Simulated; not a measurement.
# Tl2Cd2I2S4, HSE06: a self-consistent calculation at fixed positions

Program: an electronic-structure code (development build), plane waves with its own PAW datasets. The cell is a known structure type with other elements put in, at an estimated volume. It was generated, and needn't be a real material.

## Input

Lengths are in Å, energies in eV and positions fractional. Keys for the starting density, mixing and convergence are left out.

```yaml
crystal:
  lattice:
    - [0.0, 4.06978, 0.0]
    - [6.630382, -2.03489, 0.0]
    - [0.151986, 0.0, -9.894652]
  atoms:
    - { symbol: Tl, position: [0.28679, 0.57358, 0.31286] }
    - { symbol: Tl, position: [0.71321, 0.42642, 0.68714] }
    - { symbol: Cd, position: [0.0, 0.0, 0.5] }
    - { symbol: Cd, position: [0.0, 0.0, 0.0] }
    - { symbol: I, position: [0.36088, 0.72176, 0.9234] }
    - { symbol: I, position: [0.63912, 0.27824, 0.0766] }
    - { symbol: S, position: [0.92128, 0.84256, 0.25835] }
    - { symbol: S, position: [0.07872, 0.15744, 0.74165] }
    - { symbol: S, position: [0.35803, 0.71606, 0.55798] }
    - { symbol: S, position: [0.64197, 0.28394, 0.44202] }
kpoints:
  mp_grid: { grid: [3, 2, 1], shift: [0, 0, 0] }
magnetization:
  spin_polarized: false
scf:
  occupations: { method: fermi_dirac }
hamiltonian:
  pseudopotentials: { kind: paw }
  xc: hse06
basis:
  ecutwfc: 420
```

## Result

The hybrid ran on the mesh above. Its free energy and density were then corrected to a 5×3×2 mesh, by adding the change that a PBE run showed between the two meshes.

- Free energy: -58058.3220 eV per cell, -5805.8322 eV per atom (its zero depends on the PAW datasets)
- Valence electrons: 124
- k-points at the start of the run: 4
- Spin: not polarised

Electrons near each atom are the smooth valence density's integral over a sphere (radii in Å: Tl 1.40, Cd 1.40, I 1.40, S 1.32). The spheres may overlap, only waves up to 11 Å⁻¹ are summed, and the values aren't ionic charges.

| Atom | Electrons |
|---|---|
| Tl 1 | 11.07 |
| Tl 2 | 11.07 |
| Cd 3 | 18.57 |
| Cd 4 | 18.66 |
| I 5 | 15.14 |
| I 6 | 15.14 |
| S 7 | 5.19 |
| S 8 | 5.19 |
| S 9 | 5.20 |
| S 10 | 5.20 |

Long-wave Fourier components of the smooth valence density, as its integral over the cell times exp(-iG·r), in electrons:

| h k l | d, Å | Re | Im |
|---|---|---|---|
| 0 0 1 | 9.895 | 8.18 | 0.00 |
| 0 1 0 | 6.630 | 14.5 | 0.00 |
| 0 1 1 | 5.547 | 4.45 | 0.00 |
| 0 1 -1 | 5.469 | 4.18 | 0.00 |
| 0 0 2 | 4.947 | 33.5 | 0.00 |
| 0 1 2 | 3.994 | 13.0 | 0.00 |
| 0 1 -2 | 3.936 | 55.2 | 0.00 |
| 1 0 0 | 3.891 | 13.1 | 0.00 |
| 1 -1 0 | 3.891 | 13.1 | 0.00 |
| 1 0 1 | 3.626 | -9.26 | 0.00 |
| 1 -1 -1 | 3.626 | -9.26 | 0.00 |
| 1 0 -1 | 3.615 | -7.07 | 0.00 |
| 1 -1 1 | 3.615 | -7.07 | 0.00 |
| 0 2 0 | 3.315 | 8.92 | 0.00 |

This state isn't known to be the ground state.
